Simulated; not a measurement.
# ZrGaNi, PBE +U: a self-consistent calculation at fixed positions

Program: an electronic-structure code (development build), plane waves with its own PAW datasets. The cell is a crystal's, with a point defect. It was generated, and needn't be a real material.

## Input

Lengths are in Å, energies in eV and positions fractional. Keys for the starting density, mixing and convergence are left out.

```yaml
crystal:
  lattice:
    - [0.000334, 3.062795, 3.065925]
    - [3.070102, -0.00245, 3.068709]
    - [3.065443, 3.060921, 0.002209]
  atoms:
    - { symbol: Zr, position: [0.509584, 0.519441, 0.500025] }
    - { symbol: Ga, position: [0.992052, 0.930127, 0.021114] }
    - { symbol: Ni, position: [0.252049, 0.22826, 0.242279], spin: 2.0 }
kpoints:
  mp_grid: { grid: [5, 5, 5], shift: [0.5, 0.5, 0.5] }
magnetization:
  spin_polarized: true
scf:
  occupations: { method: methfessel_paxton, width: 0.0757 }
hamiltonian:
  pseudopotentials: { kind: paw }
  xc: pbe
  hubbard:
    sites: [{ species: Ni, l: d, u_eff: 4.08 }]
    projectors: all-electron-ortho-atomic
basis:
  ecutwfc: 420
```

## Result

- Free energy: -13805.5754 eV per cell, -4601.8585 eV per atom (its zero depends on the PAW datasets)
- Energy extrapolated to zero smearing: -13805.5755 eV per cell
- Valence electrons: 43
- k-points at the start of the run: 63
- Spin: collinear
- Total spin moment of the cell: about 0.5 μB

Electrons near each atom are the smooth valence density's integral over a sphere (radii in Å: Zr 1.40, Ga 1.40, Ni 1.38). The spheres may overlap, only waves up to 11 Å⁻¹ are summed, and the values aren't ionic charges. The spin moments are the program's own, from other spheres that don't overlap.

| Atom | Electrons | Spin moment, μB |
|---|---|---|
| Zr 1 | 10.01 | 0.13 |
| Ga 2 | 12.10 | 0.04 |
| Ni 3 | 17.90 | 0.10 |

Eigenvalues of the Hubbard occupation matrices (spin up; spin down):

- Ni 3 3d: 0.88 0.89 0.90 0.92 0.93; 0.87 0.88 0.90 0.90 0.91

Long-wave Fourier components of the smooth valence density, as the integral over the cell of the density times exp(-iG·r), in electrons:

| h k l | d, Å | Re | Im |
|---|---|---|---|
| 0 1 0 | 3.544 | 4.05 | -9.49 |
| 1 1 1 | 3.540 | -0.15 | 19.2 |
| 1 0 0 | 3.539 | 2.73 | -13.8 |
| 0 0 1 | 3.537 | 3.55 | -16.0 |
| 0 1 1 | 3.068 | 1.10 | -0.50 |
| 1 1 0 | 3.066 | 0.23 | 1.53 |
| 1 0 1 | 3.063 | 1.31 | -1.61 |
| 1 2 1 | 2.170 | 19.3 | 7.54 |
| 1 -1 0 | 2.169 | 21.5 | -4.22 |
| 0 1 -1 | 2.167 | 20.9 | 4.52 |
| 1 0 -1 | 2.167 | 22.0 | 0.43 |
| 2 1 1 | 2.167 | 21.4 | 3.78 |
| 1 1 2 | 2.166 | 21.8 | 3.40 |
| 0 2 1 | 1.851 | -0.96 | 14.3 |

This state isn't known to be the ground state.
